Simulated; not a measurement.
# Fe2As4In2K4, PBE: a self-consistent calculation at fixed positions

Program: an electronic-structure code (development build), plane waves with its own PAW datasets. The cell is a known structure type with other elements put in, then strained and with its atoms displaced. It was generated, and needn't be a real material.

## Input

Lengths are in Å, energies in eV and positions fractional. Keys for the starting density, mixing and convergence are left out.

```yaml
crystal:
  lattice:
    - [0.021565, 0.034939, 6.611325]
    - [6.435698, 0.174381, 0.021527]
    - [3.403934, 7.700129, -3.255524]
  atoms:
    - { symbol: Fe, position: [0.241388, 0.016488, 0.99077] }
    - { symbol: Fe, position: [0.762024, 0.013724, 0.996722] }
    - { symbol: As, position: [0.585105, 0.607994, 0.189689] }
    - { symbol: As, position: [0.383876, 0.402464, 0.778093] }
    - { symbol: As, position: [0.915264, 0.827275, 0.806396] }
    - { symbol: As, position: [0.113538, 0.18323, 0.203958] }
    - { symbol: In, position: [0.783552, 0.50844, 0.004705] }
    - { symbol: In, position: [0.270048, 0.485966, 0.020375] }
    - { symbol: K, position: [0.819139, 0.435501, 0.659657] }
    - { symbol: K, position: [0.198238, 0.562239, 0.371994] }
    - { symbol: K, position: [0.695834, 0.025056, 0.357719] }
    - { symbol: K, position: [0.321876, 0.938779, 0.63155] }
kpoints:
  mp_grid: { grid: [3, 3, 3], shift: [0.5, 0.0, 0.0] }
magnetization:
  spin_polarized: false
scf:
  occupations: { method: fermi_dirac }
  lower_state_search: "off"
hamiltonian:
  pseudopotentials: { kind: paw }
  xc: pbe
basis:
  ecutwfc: 420
```

## Result

- Free energy: -45729.8101 eV per cell, -3810.8175 eV per atom (its zero depends on the PAW datasets)
- Energy extrapolated to zero smearing: -45729.4782 eV per cell
- Valence electrons: 154
- k-points at the start of the run: 14
- Spin: not polarised

Electrons near each atom are the smooth valence density's integral over a sphere (radii in Å: Fe 1.40, As 1.40, In 1.40, K 1.40). The spheres may overlap, only waves up to 11 Å⁻¹ are summed, and the values aren't ionic charges.

| Atom | Electrons |
|---|---|
| Fe 1 | 15.04 |
| Fe 2 | 15.02 |
| As 3 | 14.07 |
| As 4 | 13.94 |
| As 5 | 14.06 |
| As 6 | 14.12 |
| In 7 | 11.60 |
| In 8 | 11.66 |
| K 9 | 7.87 |
| K 10 | 7.87 |
| K 11 | 7.85 |
| K 12 | 7.87 |

Long-wave Fourier components of the smooth valence density, as its integral over the cell times exp(-iG·r), in electrons:

| h k l | d, Å | Re | Im |
|---|---|---|---|
| 0 0 1 | 7.622 | 50.0 | 0.51 |
| 1 0 0 | 6.088 | 2.74 | -4.28 |
| 1 0 -1 | 6.043 | 4.68 | -0.48 |
| 0 1 1 | 6.039 | -1.72 | -1.38 |
| 0 1 0 | 5.815 | -2.10 | -1.34 |
| 1 1 0 | 4.623 | 0.93 | 1.04 |
| 1 -1 -1 | 4.595 | -0.87 | 0.87 |
| 0 1 2 | 4.093 | 9.64 | 8.91 |
| 1 0 1 | 4.049 | 3.19 | 4.20 |
| 1 1 1 | 4.034 | -22.2 | 0.02 |
| 1 0 -2 | 4.009 | 4.84 | -4.09 |
| 1 -1 -2 | 3.990 | -23.0 | 0.24 |
| 0 1 -1 | 3.888 | 10.4 | -2.76 |
| 1 -1 0 | 3.883 | 30.1 | 3.71 |

This state isn't known to be the ground state.
